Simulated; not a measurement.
# IF4, r2SCAN50: a self-consistent calculation at fixed positions

Program: an electronic-structure code (development build), plane waves with its own PAW datasets. The system is an isolated atom, molecule or cluster in a periodic box.

## Input

Lengths are in Å, energies in eV and positions fractional. Keys for the starting density, mixing and convergence are left out.

```yaml
crystal:
  lattice:
    - [12.202103, 0.0, 0.0]
    - [0.0, 12.202103, 0.0]
    - [0.0, 0.0, 12.202103]
  atoms:
    - { symbol: I, position: [0.5, 0.5, 0.5] }
    - { symbol: F, position: [0.648977666, 0.5, 0.5] }
    - { symbol: F, position: [0.5, 0.648977666, 0.5] }
    - { symbol: F, position: [0.351022334, 0.5, 0.5] }
    - { symbol: F, position: [0.5, 0.351022334, 0.5] }
kpoints:
  mp_grid: { grid: [1, 1, 1], shift: [0, 0, 0] }
magnetization:
  spin_polarized: true
scf:
  occupations: { method: methfessel_paxton, width: 0.0164 }
hamiltonian:
  pseudopotentials: { kind: paw }
  xc: r2scan50
basis:
  ecutwfc: 500
```

## Result

- Free energy: -10756.9117 eV per cell, -2151.3823 eV per atom (its zero depends on the PAW datasets)
- Valence electrons: 45
- k-points at the start of the run: 1
- Spin: collinear
- Total spin moment of the cell: about 1.0 μB

Electrons near each atom are the smooth valence density's integral over a sphere (radii in Å: I 1.40, F 0.96). The spheres may overlap, only waves up to 11 Å⁻¹ are summed, and the values aren't ionic charges. The spin moments are the program's own, from other spheres that don't overlap.

| Atom | Electrons | Spin moment, μB |
|---|---|---|
| I 1 | 16.29 | 0.13 |
| F 2 | 6.86 | 0.07 |
| F 3 | 6.86 | 0.07 |
| F 4 | 6.86 | 0.07 |
| F 5 | 6.86 | 0.07 |

Long-wave Fourier components of the smooth valence density, as its integral over the cell times exp(-iG·r), in electrons:

| h k l | d, Å | Re | Im |
|---|---|---|---|
| 0 0 1 | 12.202 | -43.9 | 0.00 |
| 0 1 0 | 12.202 | -38.1 | 0.00 |
| 1 0 0 | 12.202 | -38.1 | 0.00 |
| 0 1 1 | 8.628 | 37.2 | 0.00 |
| 0 1 -1 | 8.628 | 37.2 | 0.00 |
| 1 0 1 | 8.628 | 37.2 | 0.00 |
| 1 0 -1 | 8.628 | 37.2 | 0.00 |
| 1 1 0 | 8.628 | 31.5 | 0.00 |
| 1 -1 0 | 8.628 | 31.5 | 0.00 |
| 1 1 1 | 7.045 | -30.7 | 0.00 |
| 1 1 -1 | 7.045 | -30.7 | 0.00 |
| 1 -1 1 | 7.045 | -30.7 | 0.00 |
| 1 -1 -1 | 7.045 | -30.7 | 0.00 |
| 0 0 2 | 6.101 | 41.0 | 0.00 |

This state isn't known to be the ground state.
